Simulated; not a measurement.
# Rb2Cu5PdS4, PBE: a self-consistent calculation at fixed positions

Program: an electronic-structure code (development build), plane waves with its own PAW datasets. The cell is a crystal's, with a point defect. It was generated, and needn't be a real material.

## Input

Lengths are in Å, energies in eV and positions fractional. Keys for the starting density, mixing and convergence are left out.

```yaml
crystal:
  lattice:
    - [0.003215, 3.887792, -0.002756]
    - [7.32706, -1.937855, 0.003568]
    - [3.128768, 0.007995, -7.626751]
  atoms:
    - { symbol: Rb, position: [0.154108, 0.254935, 0.964269], spin: 0.0 }
    - { symbol: Rb, position: [0.895303, 0.735862, 0.046321], spin: 0.0 }
    - { symbol: Cu, position: [0.554176, 0.169608, 0.362128], spin: 1.0 }
    - { symbol: Cu, position: [0.399498, 0.826166, 0.634559], spin: 1.0 }
    - { symbol: Pd, position: [0.716401, 0.388209, 0.575856], spin: 1.0 }
    - { symbol: Cu, position: [0.300129, 0.610818, 0.434711], spin: 1.0 }
    - { symbol: Cu, position: [0.058728, 0.131481, 0.600027], spin: 1.0 }
    - { symbol: Cu, position: [0.906952, 0.870667, 0.392561], spin: 1.0 }
    - { symbol: S, position: [0.471265, 0.964995, 0.231616], spin: 0.0 }
    - { symbol: S, position: [0.505724, 0.019356, 0.757719], spin: 0.0 }
    - { symbol: S, position: [0.180969, 0.386254, 0.338759], spin: 0.0 }
    - { symbol: S, position: [0.80734, 0.624922, 0.677434], spin: 0.0 }
kpoints:
  mp_grid: { grid: [5, 3, 3], shift: [0.5, 0.0, 0.5] }
magnetization:
  spin_polarized: true
scf:
  occupations: { method: fermi_dirac }
hamiltonian:
  pseudopotentials: { kind: paw }
  xc: pbe
total_charge: -2
basis:
  ecutwfc: 420
```

## Result

- Free energy: -50222.8796 eV per cell, -4185.2400 eV per atom (its zero depends on the PAW datasets)
- Energy extrapolated to zero smearing: -50222.8347 eV per cell
- Valence electrons: 157
- k-points at the start of the run: 23
- Spin: collinear, with every site's spin moment under 0.01 μB

Electrons near each atom are the smooth valence density's integral over a sphere (radii in Å: Rb 1.40, Cu 1.40, Pd 1.40, S 1.32). The spheres may overlap, only waves up to 11 Å⁻¹ are summed, and the values aren't ionic charges.

| Atom | Electrons |
|---|---|
| Rb 1 | 7.56 |
| Rb 2 | 7.57 |
| Cu 3 | 18.83 |
| Cu 4 | 19.08 |
| Pd 5 | 17.73 |
| Cu 6 | 19.03 |
| Cu 7 | 18.97 |
| Cu 8 | 18.87 |
| S 9 | 5.66 |
| S 10 | 5.78 |
| S 11 | 5.70 |
| S 12 | 5.66 |

Long-wave Fourier components of the smooth valence density, as its integral over the cell times exp(-iG·r), in electrons:

| h k l | d, Å | Re | Im |
|---|---|---|---|
| 0 0 1 | 7.628 | -73.5 | -0.63 |
| 0 1 0 | 6.781 | 16.8 | 1.65 |
| 0 1 1 | 6.419 | -2.28 | -1.84 |
| 0 1 -1 | 4.319 | -4.40 | -0.52 |
| 0 1 2 | 4.043 | -15.4 | -0.33 |
| 0 0 2 | 3.814 | 20.7 | 0.16 |
| 1 0 0 | 3.738 | -4.71 | -4.43 |
| 1 -1 0 | 3.736 | -6.31 | 1.43 |
| 0 2 1 | 3.655 | -6.05 | 1.72 |
| 1 0 1 | 3.507 | 10.8 | 4.02 |
| 1 -1 -1 | 3.501 | 13.4 | -2.45 |
| 0 2 0 | 3.391 | -17.1 | -2.87 |
| 1 -1 1 | 3.227 | 3.95 | -7.88 |
| 1 0 -1 | 3.225 | 3.07 | -0.05 |

This state isn't known to be the ground state.
